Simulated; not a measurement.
# Ce2Ru4, PBE: a self-consistent calculation at fixed positions

Program: an electronic-structure code (development build), plane waves with its own PAW datasets. The cell is a slab in vacuum. It was generated, and needn't be a real material.

## Input

Lengths are in Å, energies in eV and positions fractional. Keys for the starting density, mixing and convergence are left out.

```yaml
crystal:
  lattice:
    - [5.300193, 0.0, 0.0]
    - [-2.592433, -4.645919, 0.0]
    - [0.0, 0.0, 15.45909]
  atoms:
    - { symbol: Ce, position: [0.943875, 0.055028, 0.05407] }
    - { symbol: Ce, position: [0.644137, 0.417451, 0.118518] }
    - { symbol: Ru, position: [0.600784, 0.883033, 0.230128] }
    - { symbol: Ru, position: [0.344394, 0.753574, 0.090671] }
    - { symbol: Ru, position: [0.102021, 0.94043, 0.223787] }
    - { symbol: Ru, position: [0.110458, 0.396843, 0.226384] }
kpoints:
  mp_grid: { grid: [4, 4, 1], shift: [0.5, 0.5, 0.0] }
magnetization:
  spin_polarized: false
scf:
  occupations: { method: fermi_dirac }
  lower_state_search: "off"
hamiltonian:
  pseudopotentials: { kind: paw }
  xc: pbe
basis:
  ecutwfc: 420
```

## Result

- Free energy: -36661.0902 eV per cell, -6110.1817 eV per atom (its zero depends on the PAW datasets)
- Energy extrapolated to zero smearing: -36660.8335 eV per cell
- Valence electrons: 88
- k-points at the start of the run: 8
- Spin: not polarised

Electrons near each atom are the smooth valence density's integral over a sphere (radii in Å: Ce 1.40, Ru 1.40). The spheres may overlap, only waves up to 11 Å⁻¹ are summed, and the values aren't ionic charges.

| Atom | Electrons |
|---|---|
| Ce 1 | 9.49 |
| Ce 2 | 9.47 |
| Ru 3 | 15.11 |
| Ru 4 | 15.15 |
| Ru 5 | 15.13 |
| Ru 6 | 15.10 |

Long-wave Fourier components of the smooth valence density, as its integral over the cell times exp(-iG·r), in electrons:

| h k l | d, Å | Re | Im |
|---|---|---|---|
| 0 0 1 | 15.459 | 39.3 | -66.7 |
| 0 0 2 | 7.729 | -27.4 | -42.8 |
| 0 0 3 | 5.153 | -19.8 | 8.84 |
| 0 1 0 | 4.646 | 11.9 | 11.9 |
| 1 0 0 | 4.628 | 4.95 | -10.2 |
| 1 -1 0 | 4.579 | -2.54 | 18.2 |
| 0 1 1 | 4.449 | 12.4 | -2.67 |
| 0 1 -1 | 4.449 | -5.04 | 15.2 |
| 1 0 1 | 4.434 | -9.62 | -8.49 |
| 1 0 -1 | 4.434 | 7.67 | 1.27 |
| 1 -1 1 | 4.391 | 11.4 | 8.19 |
| 1 -1 -1 | 4.391 | -16.4 | 4.71 |
| 0 1 2 | 3.982 | 1.94 | -3.43 |
| 0 1 -2 | 3.982 | -12.6 | -0.30 |

This state isn't known to be the ground state.
